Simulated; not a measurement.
# Sc2Ni4Te2F6PdZn, a composed functional: a self-consistent calculation at fixed positions

Program: an electronic-structure code (development build), plane waves with its own PAW datasets. The cell is a stack of two films. It was generated, and needn't be a real material.

## Input

Lengths are in Å, energies in eV and positions fractional. Keys for the starting density, mixing and convergence are left out.

```yaml
crystal:
  lattice:
    - [4.758287, -0.006034, -0.032234]
    - [2.384367, -4.162872, 0.004377]
    - [-0.084963, -0.062376, 12.598966]
  atoms:
    - { symbol: Sc, position: [0.495854, 0.354326, 0.097614] }
    - { symbol: Sc, position: [0.84978, 0.699449, 0.372128] }
    - { symbol: Ni, position: [0.142799, 0.012022, 0.034901], spin: 2.0 }
    - { symbol: Ni, position: [0.465495, 0.372571, 0.308604], spin: 2.0 }
    - { symbol: Ni, position: [0.852005, 0.693795, 0.147946], spin: 2.0 }
    - { symbol: Ni, position: [0.231227, 0.072444, 0.43028], spin: 2.0 }
    - { symbol: Te, position: [0.164874, 0.022677, 0.236848] }
    - { symbol: Te, position: [0.511044, 0.36486, 0.502714] }
    - { symbol: F, position: [0.304919, 0.820059, 0.652136] }
    - { symbol: F, position: [0.939549, 0.506287, 0.662486] }
    - { symbol: F, position: [0.649042, 0.212617, 0.660922] }
    - { symbol: F, position: [0.973358, 0.133627, 0.821312] }
    - { symbol: F, position: [0.335437, 0.539606, 0.80277] }
    - { symbol: F, position: [0.623373, 0.835904, 0.81699] }
    - { symbol: Pd, position: [0.637943, 0.490448, 0.735572], spin: 1.0 }
    - { symbol: Zn, position: [0.94335, 0.826085, 0.937541] }
kpoints:
  mp_grid: { grid: [4, 4, 2], shift: [0.5, 0.0, 0.0] }
magnetization:
  spin_polarized: true
scf:
  occupations: { method: cold, width: 0.2006 }
hamiltonian:
  pseudopotentials: { kind: paw }
  xc: { exchange: { b88: 0.74, slater: 0.26 }, correlation: pbe }
basis:
  ecutwfc: 420
```

## Result

- Free energy: -56453.1955 eV per cell, -3528.3247 eV per atom (its zero depends on the PAW datasets)
- Energy extrapolated to zero smearing: -56453.2146 eV per cell
- Valence electrons: 198
- k-points at the start of the run: 16
- Spin: collinear, with every site's spin moment under 0.01 μB

Electrons near each atom are the smooth valence density's integral over a sphere (radii in Å: Sc 1.40, Ni 1.38, Te 1.40, F 0.96, Pd 1.40, Zn 1.40). The spheres may overlap, only waves up to 11 Å⁻¹ are summed, and the values aren't ionic charges.

| Atom | Electrons |
|---|---|
| Sc 1 | 9.45 |
| Sc 2 | 9.50 |
| Ni 3 | 17.75 |
| Ni 4 | 17.70 |
| Ni 5 | 17.38 |
| Ni 6 | 17.57 |
| Te 7 | 14.12 |
| Te 8 | 14.17 |
| F 9 | 6.66 |
| F 10 | 6.81 |
| F 11 | 7.02 |
| F 12 | 6.67 |
| F 13 | 7.03 |
| F 14 | 6.70 |
| Pd 15 | 20.57 |
| Zn 16 | 11.49 |

Long-wave Fourier components of the smooth valence density, as its integral over the cell times exp(-iG·r), in electrons:

| h k l | d, Å | Re | Im |
|---|---|---|---|
| 0 0 1 | 12.598 | -1.37 | -12.3 |
| 0 0 2 | 6.299 | -18.4 | -0.45 |
| 0 0 3 | 4.199 | 5.48 | -32.1 |
| 0 1 0 | 4.160 | -0.35 | -3.78 |
| 1 1 0 | 4.135 | 23.1 | -6.73 |
| 1 0 0 | 4.125 | -4.49 | -6.12 |
| 0 1 1 | 3.962 | 10.9 | 9.69 |
| 1 0 -1 | 3.940 | 50.2 | 14.3 |
| 0 1 -1 | 3.938 | 22.6 | 38.7 |
| 1 1 -1 | 3.937 | -7.38 | -14.3 |
| 1 1 1 | 3.921 | 11.7 | 20.4 |
| 1 0 1 | 3.901 | 9.55 | -0.90 |
| 0 1 2 | 3.487 | 33.7 | 6.45 |
| 1 0 -2 | 3.478 | 2.37 | -15.4 |

This state isn't known to be the ground state.
